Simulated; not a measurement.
# S4GaInCd, r2SCAN: a self-consistent calculation at fixed positions

Program: an electronic-structure code (development build), plane waves with its own PAW datasets. The cell matches entry 1538374 of the Crystallography Open Database, at 0.984 times its volume per atom.

## Input

Lengths are in Å, energies in eV and positions fractional. Keys for the starting density, mixing and convergence are left out.

```yaml
crystal:
  lattice:
    - [3.893877, 0.0, 0.0]
    - [-1.946938, 3.372197, 0.0]
    - [0.0, 0.0, 12.656343]
  atoms:
    - { symbol: S, position: [0.0, 0.0, 0.342] }
    - { symbol: S, position: [0.3333, 0.6667, 0.102] }
    - { symbol: Ga, position: [0.3333, 0.6667, 0.286] }
    - { symbol: In, position: [0.3333, 0.6667, 0.804] }
    - { symbol: Cd, position: [0.0, 0.0, 0.537] }
    - { symbol: S, position: [0.6667, 0.3333, 0.923] }
    - { symbol: S, position: [0.3333, 0.6667, 0.611] }
kpoints:
  mp_grid: { grid: [5, 5, 2], shift: [0.0, 0.0, 0.5] }
magnetization:
  spin_polarized: false
scf:
  occupations: { method: fermi_dirac }
  lower_state_search: "off"
hamiltonian:
  pseudopotentials: { kind: paw }
  xc: r2scan
basis:
  ecutwfc: 500
```

## Result

- Free energy: -21295.4107 eV per cell, -3042.2015 eV per atom (its zero depends on the PAW datasets)
- Energy extrapolated to zero smearing: -21295.3522 eV per cell
- Valence electrons: 70
- k-points at the start of the run: 15
- Spin: not polarised

Electrons near each atom are the smooth valence density's integral over a sphere (radii in Å: S 1.32, Ga 1.40, In 1.40, Cd 1.40). The spheres may overlap, only waves up to 11 Å⁻¹ are summed, and the values aren't ionic charges.

| Atom | Electrons |
|---|---|
| S 1 | 5.46 |
| S 2 | 5.05 |
| Ga 3 | 12.11 |
| In 4 | 11.36 |
| Cd 5 | 18.94 |
| S 6 | 5.07 |
| S 7 | 5.55 |

Long-wave Fourier components of the smooth valence density, as the integral over the cell of the density times exp(-iG·r), in electrons:

| h k l | d, Å | Re | Im |
|---|---|---|---|
| 0 0 1 | 12.656 | -15.3 | 2.01 |
| 0 0 2 | 6.328 | 0.09 | 2.78 |
| 0 0 3 | 4.219 | -9.08 | 16.4 |
| 0 1 0 | 3.372 | 4.02 | 18.2 |
| 1 0 0 | 3.372 | 4.02 | -18.2 |
| 1 -1 0 | 3.372 | 4.01 | 18.1 |
| 0 1 1 | 3.259 | -14.5 | -1.03 |
| 0 1 -1 | 3.259 | -19.4 | -2.50 |
| 1 0 1 | 3.259 | -19.4 | 2.50 |
| 1 0 -1 | 3.259 | -14.5 | 1.03 |
| 1 -1 1 | 3.259 | -14.5 | -1.03 |
| 1 -1 -1 | 3.259 | -19.4 | -2.50 |
| 0 0 4 | 3.164 | 7.29 | -28.1 |
| 0 1 2 | 2.976 | 15.4 | -18.7 |

This state isn't known to be the ground state.
